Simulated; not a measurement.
# CuEuO2, PBE: a self-consistent calculation at fixed positions

Program: an electronic-structure code (development build), plane waves with its own PAW datasets. The cell matches entry 9008173 of the Crystallography Open Database, at 1.024 times its volume per atom.

## Input

Lengths are in Å, energies in eV and positions fractional. Keys for the starting density, mixing and convergence are left out.

```yaml
crystal:
  lattice:
    - [1.829086, 3.168067, 0.0]
    - [-1.829086, 3.168067, 0.0]
    - [0.0, -2.112045, 5.734158]
  atoms:
    - { symbol: Cu, position: [0.0, 0.0, 0.0] }
    - { symbol: Eu, position: [0.5, 0.5, 0.5] }
    - { symbol: O, position: [0.108, 0.108, 0.324] }
    - { symbol: O, position: [0.892, 0.892, 0.676] }
kpoints:
  mp_grid: { grid: [6, 6, 3], shift: [0.5, 0.5, 0.5] }
magnetization:
  spin_polarized: false
scf:
  occupations: { method: fermi_dirac }
  lower_state_search: "off"
hamiltonian:
  pseudopotentials: { kind: paw }
  xc: pbe
basis:
  ecutwfc: 420
```

## Result

- Free energy: -16523.7518 eV per cell, -4130.9380 eV per atom (its zero depends on the PAW datasets)
- Energy extrapolated to zero smearing: -16523.3899 eV per cell
- Valence electrons: 48
- k-points at the start of the run: 33
- Spin: not polarised

Electrons near each atom are the smooth valence density's integral over a sphere (radii in Å: Cu 1.40, Eu 1.40, O 0.95). The spheres may overlap, only waves up to 11 Å⁻¹ are summed, and the values aren't ionic charges.

| Atom | Electrons |
|---|---|
| Cu 1 | 18.83 |
| Eu 2 | 14.83 |
| O 3 | 5.68 |
| O 4 | 5.68 |

Long-wave Fourier components of the smooth valence density, as its integral over the cell times exp(-iG·r), in electrons:

| h k l | d, Å | Re | Im |
|---|---|---|---|
| 0 0 1 | 5.734 | -1.65 | 0.00 |
| 1 0 0 | 3.116 | 12.0 | 0.00 |
| 1 1 -1 | 3.116 | 12.0 | 0.00 |
| 0 1 0 | 3.116 | 12.0 | 0.00 |
| 1 0 -1 | 2.973 | 25.9 | 0.00 |
| 0 1 -1 | 2.973 | 25.9 | 0.00 |
| 1 1 0 | 2.973 | 25.9 | 0.00 |
| 0 0 2 | 2.867 | 18.4 | 0.00 |
| 1 0 1 | 2.551 | 14.3 | 0.00 |
| 0 1 1 | 2.551 | 14.3 | 0.00 |
| 1 1 -2 | 2.551 | 14.3 | 0.00 |
| 1 0 -2 | 2.330 | -1.76 | 0.00 |
| 0 1 -2 | 2.330 | -1.76 | 0.00 |
| 1 1 1 | 2.330 | -1.76 | 0.00 |

This state isn't known to be the ground state.
